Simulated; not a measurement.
# TeRhAl4Si2, PBE0: a self-consistent calculation at fixed positions

Program: an electronic-structure code (development build), plane waves with its own PAW datasets. The cell is a known structure type with other elements put in, at an estimated volume. It was generated, and needn't be a real material.

## Input

Lengths are in Å, energies in eV and positions fractional. Keys for the starting density, mixing and convergence are left out.

```yaml
crystal:
  lattice:
    - [4.22914, 0.0, 0.0]
    - [0.0, 4.22914, 0.0]
    - [0.0, 0.0, 8.394479]
  atoms:
    - { symbol: Te, position: [0.0, 0.0, 0.5] }
    - { symbol: Rh, position: [0.0, 0.0, 0.0] }
    - { symbol: Al, position: [0.0, 0.5, 0.168] }
    - { symbol: Al, position: [0.5, 0.0, 0.168] }
    - { symbol: Al, position: [0.0, 0.5, 0.832] }
    - { symbol: Al, position: [0.5, 0.0, 0.832] }
    - { symbol: Si, position: [0.5, 0.5, 0.3574] }
    - { symbol: Si, position: [0.5, 0.5, 0.6426] }
kpoints:
  mp_grid: { grid: [3, 3, 1], shift: [0, 0, 0] }
magnetization:
  spin_polarized: false
scf:
  occupations: { method: fermi_dirac }
hamiltonian:
  pseudopotentials: { kind: paw }
  xc: pbe0
basis:
  ecutwfc: 420
```

## Result

The hybrid ran on the mesh above. Its free energy and density were then corrected to a 4×4×2 mesh, by adding the change that a PBE run showed between the two meshes.

- Free energy: -16813.8367 eV per cell, -2101.7296 eV per atom (its zero depends on the PAW datasets)
- Valence electrons: 53
- k-points at the start of the run: 3
- Spin: not polarised

Electrons near each atom are the smooth valence density's integral over a sphere (radii in Å: Te 1.40, Rh 1.40, Al 1.40, Si 1.40). The spheres may overlap, only waves up to 11 Å⁻¹ are summed, and the values aren't ionic charges.

| Atom | Electrons |
|---|---|
| Te 1 | 13.97 |
| Rh 2 | 16.65 |
| Al 3 | 2.13 |
| Al 4 | 2.13 |
| Al 5 | 2.13 |
| Al 6 | 2.13 |
| Si 7 | 3.29 |
| Si 8 | 3.29 |

Long-wave Fourier components of the smooth valence density, as its integral over the cell times exp(-iG·r), in electrons:

| h k l | d, Å | Re | Im |
|---|---|---|---|
| 0 0 1 | 8.395 | 1.82 | 0.00 |
| 0 1 0 | 4.229 | 21.2 | 0.00 |
| 1 0 0 | 4.229 | 21.2 | 0.00 |
| 0 0 2 | 4.197 | 21.7 | 0.00 |
| 0 1 1 | 3.777 | 3.73 | 0.00 |
| 0 1 -1 | 3.777 | 3.73 | 0.00 |
| 1 0 1 | 3.777 | 3.73 | 0.00 |
| 1 0 -1 | 3.777 | 3.73 | 0.00 |
| 1 1 0 | 2.990 | 20.4 | 0.00 |
| 1 -1 0 | 2.990 | 20.4 | 0.00 |
| 0 1 2 | 2.979 | 20.4 | 0.00 |
| 0 1 -2 | 2.979 | 20.4 | 0.00 |
| 1 0 2 | 2.979 | 20.4 | 0.00 |
| 1 0 -2 | 2.979 | 20.4 | 0.00 |

This state isn't known to be the ground state.
